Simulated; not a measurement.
# Ca4, r2SCAN: a self-consistent calculation at fixed positions

Program: an electronic-structure code (development build), plane waves with its own PAW datasets. The cell is strained, with displaced atoms. It was generated, and needn't be a real material.

## Input

Lengths are in Å, energies in eV and positions fractional. Keys for the starting density, mixing and convergence are left out.

```yaml
crystal:
  lattice:
    - [-5.609062, 0.244278, -0.137909]
    - [0.137909, -0.067233, 5.422273]
    - [-2.979854, 5.879629, 2.574949]
  atoms:
    - { symbol: Ca, position: [0.990116, 0.001805, 0.966621] }
    - { symbol: Ca, position: [0.50258, 0.510379, 0.996426] }
    - { symbol: Ca, position: [0.284227, 0.806072, 0.474437] }
    - { symbol: Ca, position: [0.728964, 0.256886, 0.471842] }
kpoints:
  mp_grid: { grid: [4, 4, 3], shift: [0.5, 0.0, 0.0] }
magnetization:
  spin_polarized: false
scf:
  occupations: { method: fermi_dirac }
  lower_state_search: "off"
hamiltonian:
  pseudopotentials: { kind: paw }
  xc: r2scan
basis:
  ecutwfc: 500
```

## Result

- Free energy: -7286.4245 eV per cell, -1821.6061 eV per atom (its zero depends on the PAW datasets)
- Energy extrapolated to zero smearing: -7286.3527 eV per cell
- Valence electrons: 40
- k-points at the start of the run: 24
- Spin: not polarised

Electrons near each atom are the smooth valence density's integral over a sphere (radii in Å: Ca 1.40). The spheres may overlap, only waves up to 11 Å⁻¹ are summed, and the values aren't ionic charges.

| Atom | Electrons |
|---|---|
| Ca 1 | 8.30 |
| Ca 2 | 8.29 |
| Ca 3 | 8.31 |
| Ca 4 | 8.30 |

Long-wave Fourier components of the smooth valence density, as its integral over the cell times exp(-iG·r), in electrons:

| h k l | d, Å | Re | Im |
|---|---|---|---|
| 0 0 1 | 5.774 | 0.05 | -0.87 |
| 1 0 1 | 5.207 | 2.53 | 2.42 |
| 0 1 0 | 4.944 | 2.33 | -0.05 |
| 1 0 0 | 4.871 | -2.64 | 0.70 |
| 0 1 1 | 4.865 | -2.59 | 1.89 |
| 1 -1 0 | 3.987 | 0.14 | -1.26 |
| 1 1 1 | 3.798 | 0.55 | 2.14 |
| 1 -1 1 | 3.404 | 23.1 | 5.95 |
| 1 0 2 | 3.304 | -2.76 | 1.90 |
| 1 1 2 | 3.238 | 21.8 | 3.49 |
| 1 -1 -1 | 3.171 | 22.8 | -0.76 |
| 0 1 -1 | 3.169 | -1.65 | -0.16 |
| 1 1 0 | 3.112 | 21.7 | -2.71 |
| 0 1 2 | 3.107 | 1.40 | 2.59 |

This state isn't known to be the ground state.
